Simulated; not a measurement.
# SnCsCl3, r2SCAN: a self-consistent calculation at fixed positions

Program: an electronic-structure code (development build), plane waves with its own PAW datasets. The cell is disordered. It was generated, and needn't be a real material.

## Input

Lengths are in Å, energies in eV and positions fractional. Keys for the starting density, mixing and convergence are left out.

```yaml
crystal:
  lattice:
    - [6.997189, 0.021288, -0.372557]
    - [0.880147, 4.951916, -1.454035]
    - [0.180181, -0.931892, 5.246289]
  atoms:
    - { symbol: Sn, position: [0.081092, 0.655765, 0.378075] }
    - { symbol: Cs, position: [0.423614, 0.946844, 0.950255] }
    - { symbol: Cl, position: [0.938777, 0.735981, 0.9101] }
    - { symbol: Cl, position: [0.692476, 0.520416, 0.258083] }
    - { symbol: Cl, position: [0.92618, 0.236824, 0.481449] }
kpoints:
  mp_grid: { grid: [3, 4, 4], shift: [0.0, 0.0, 0.5] }
magnetization:
  spin_polarized: false
scf:
  occupations: { method: gaussian, width: 0.0907 }
  lower_state_search: "off"
hamiltonian:
  pseudopotentials: { kind: paw }
  xc: r2scan
basis:
  ecutwfc: 500
```

## Result

- Free energy: -14979.7584 eV per cell, -2995.9517 eV per atom (its zero depends on the PAW datasets)
- Energy extrapolated to zero smearing: -14979.7584 eV per cell
- Valence electrons: 44
- k-points at the start of the run: 24
- Spin: not polarised

Electrons near each atom are the smooth valence density's integral over a sphere (radii in Å: Sn 1.40, Cs 1.40, Cl 1.28). The spheres may overlap, only waves up to 11 Å⁻¹ are summed, and the values aren't ionic charges.

| Atom | Electrons |
|---|---|
| Sn 1 | 11.87 |
| Cs 2 | 6.67 |
| Cl 3 | 6.22 |
| Cl 4 | 6.20 |
| Cl 5 | 6.21 |

Long-wave Fourier components of the smooth valence density, as the integral over the cell of the density times exp(-iG·r), in electrons:

| h k l | d, Å | Re | Im |
|---|---|---|---|
| 1 0 0 | 6.869 | 13.6 | 1.93 |
| 0 0 1 | 4.794 | -3.48 | -8.97 |
| 0 1 0 | 4.627 | -6.10 | 11.2 |
| 0 1 -1 | 4.436 | 5.53 | -5.51 |
| 1 1 0 | 4.244 | -2.57 | 1.70 |
| 1 0 1 | 4.066 | -9.48 | -2.91 |
| 1 1 -1 | 3.958 | -7.16 | 0.72 |
| 1 0 -1 | 3.810 | -11.0 | 4.10 |
| 1 -1 1 | 3.532 | 0.91 | -1.85 |
| 1 -1 0 | 3.530 | -10.2 | -8.39 |
| 2 0 0 | 3.434 | 9.15 | -1.34 |
| 2 1 0 | 3.061 | 7.74 | 13.0 |
| 2 1 -1 | 2.896 | -11.3 | 7.54 |
| 2 0 1 | 2.888 | -9.77 | 7.78 |

This state isn't known to be the ground state.
